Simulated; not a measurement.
# NdBi2Se4Br, a composed functional: a self-consistent calculation at fixed positions

Program: an electronic-structure code (development build), plane waves with its own PAW datasets. The cell is a known structure type with other elements put in, then strained and with its atoms displaced. It was generated, and needn't be a real material.

## Input

Lengths are in Å, energies in eV and positions fractional. Keys for the starting density, mixing and convergence are left out.

```yaml
crystal:
  lattice:
    - [4.464615, 0.01075, -0.002273]
    - [0.01075, 4.460133, -0.000269]
    - [-0.005335, -0.000631, 10.455256]
  atoms:
    - { symbol: Nd, position: [0.998355, 0.99194, 0.000347] }
    - { symbol: Bi, position: [0.500609, 0.503656, 0.722551] }
    - { symbol: Bi, position: [0.506047, 0.500647, 0.279041] }
    - { symbol: Se, position: [0.506109, 0.000609, 0.841579] }
    - { symbol: Se, position: [0.00092, 0.502406, 0.847821] }
    - { symbol: Se, position: [0.510122, 0.994945, 0.164205] }
    - { symbol: Se, position: [0.999925, 0.498336, 0.15624] }
    - { symbol: Br, position: [0.00567, 0.010274, 0.498487] }
kpoints:
  mp_grid: { grid: [4, 4, 2], shift: [0.0, 0.5, 0.0] }
magnetization:
  spin_polarized: false
scf:
  occupations: { method: methfessel_paxton, width: 0.0452 }
  lower_state_search: "off"
hamiltonian:
  pseudopotentials: { kind: paw }
  xc: { exchange: { rpbe: 0.36, slater: 0.64 }, correlation: pbe }
basis:
  ecutwfc: 420
```

## Result

- Free energy: -55723.7200 eV per cell, -6965.4650 eV per atom (its zero depends on the PAW datasets)
- Energy extrapolated to zero smearing: -55723.7181 eV per cell
- Valence electrons: 115
- k-points at the start of the run: 16
- Spin: not polarised

Electrons near each atom are the smooth valence density's integral over a sphere (radii in Å: Nd 1.40, Bi 1.40, Se 1.40, Br 1.40). The spheres may overlap, only waves up to 11 Å⁻¹ are summed, and the values aren't ionic charges.

| Atom | Electrons |
|---|---|
| Nd 1 | 11.81 |
| Bi 2 | 12.94 |
| Bi 3 | 12.97 |
| Se 4 | 15.37 |
| Se 5 | 15.36 |
| Se 6 | 15.38 |
| Se 7 | 15.36 |
| Br 8 | 5.94 |

Long-wave Fourier components of the smooth valence density, as its integral over the cell times exp(-iG·r), in electrons:

| h k l | d, Å | Re | Im |
|---|---|---|---|
| 0 0 1 | 10.455 | 35.2 | -0.59 |
| 0 0 2 | 5.228 | -28.2 | 0.98 |
| 1 0 0 | 4.465 | -7.02 | 1.66 |
| 0 1 0 | 4.460 | -7.08 | 0.90 |
| 1 0 -1 | 4.107 | 8.50 | 0.86 |
| 1 0 1 | 4.104 | 9.87 | 0.79 |
| 0 1 -1 | 4.103 | 7.32 | 1.05 |
| 0 1 1 | 4.102 | 7.17 | 0.79 |
| 0 0 3 | 3.485 | -33.6 | 1.89 |
| 1 0 -2 | 3.397 | 29.3 | -0.59 |
| 1 0 2 | 3.393 | 29.7 | -1.21 |
| 0 1 -2 | 3.393 | 25.5 | -0.26 |
| 0 1 2 | 3.393 | 25.8 | -0.20 |
| 1 1 0 | 3.163 | -18.5 | 0.51 |

This state isn't known to be the ground state.
